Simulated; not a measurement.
# H4K2N2, r2SCAN: a self-consistent calculation at fixed positions

Program: an electronic-structure code (development build), plane waves with its own PAW datasets. The cell is strained, with displaced atoms. It was generated, and needn't be a real material.

## Input

Lengths are in Å, energies in eV and positions fractional. Keys for the starting density, mixing and convergence are left out.

```yaml
crystal:
  lattice:
    - [4.65495, 0.074477, -0.030569]
    - [0.063402, 3.837241, -0.151119]
    - [-0.679594, -0.249864, 6.396729]
  atoms:
    - { symbol: H, position: [0.295132, 0.029743, 0.885159] }
    - { symbol: H, position: [0.728402, 0.526634, 0.114357] }
    - { symbol: H, position: [0.711604, 0.964491, 0.11117] }
    - { symbol: H, position: [0.30239, 0.46406, 0.891482] }
    - { symbol: K, position: [0.227806, 0.227363, 0.288604] }
    - { symbol: K, position: [0.763113, 0.721386, 0.687767] }
    - { symbol: "N", position: [0.298039, 0.243836, 0.777777] }
    - { symbol: "N", position: [0.719565, 0.724902, 0.221128] }
kpoints:
  mp_grid: { grid: [4, 5, 3], shift: [0.0, 0.0, 0.5] }
magnetization:
  spin_polarized: false
scf:
  occupations: { method: fermi_dirac }
  lower_state_search: "off"
hamiltonian:
  pseudopotentials: { kind: paw }
  xc: r2scan
basis:
  ecutwfc: 500
```

## Result

- Free energy: -3920.9175 eV per cell, -490.1147 eV per atom (its zero depends on the PAW datasets)
- Energy extrapolated to zero smearing: -3920.9175 eV per cell
- Valence electrons: 32
- k-points at the start of the run: 31
- Spin: not polarised

Electrons near each atom are the smooth valence density's integral over a sphere (radii in Å: H 0.66, K 1.40, N 1.02). The spheres may overlap, only waves up to 11 Å⁻¹ are summed, and the values aren't ionic charges.

| Atom | Electrons |
|---|---|
| H 1 | 0.83 |
| H 2 | 1.04 |
| H 3 | 0.73 |
| H 4 | 0.89 |
| K 5 | 7.83 |
| K 6 | 7.82 |
| N 7 | 5.03 |
| N 8 | 5.05 |

Long-wave Fourier components of the smooth valence density, as the integral over the cell of the density times exp(-iG·r), in electrons:

| h k l | d, Å | Re | Im |
|---|---|---|---|
| 0 0 1 | 6.378 | -0.43 | -0.35 |
| 1 0 0 | 4.625 | -1.43 | 0.21 |
| 1 0 -1 | 3.958 | 0.57 | 0.10 |
| 0 1 0 | 3.827 | -0.70 | -0.09 |
| 1 0 1 | 3.562 | -2.94 | -1.61 |
| 0 1 -1 | 3.398 | 2.38 | 0.13 |
| 0 0 2 | 3.189 | -15.2 | -1.32 |
| 0 1 1 | 3.176 | -2.06 | -1.58 |
| 1 1 0 | 2.984 | -17.1 | -2.17 |
| 1 -1 0 | 2.914 | 16.9 | -2.38 |
| 1 1 -1 | 2.850 | 4.43 | 0.46 |
| 1 0 -2 | 2.772 | -9.05 | 0.90 |
| 1 -1 -1 | 2.662 | -3.70 | 0.78 |
| 1 -1 1 | 2.639 | 0.83 | -0.23 |

This state isn't known to be the ground state.
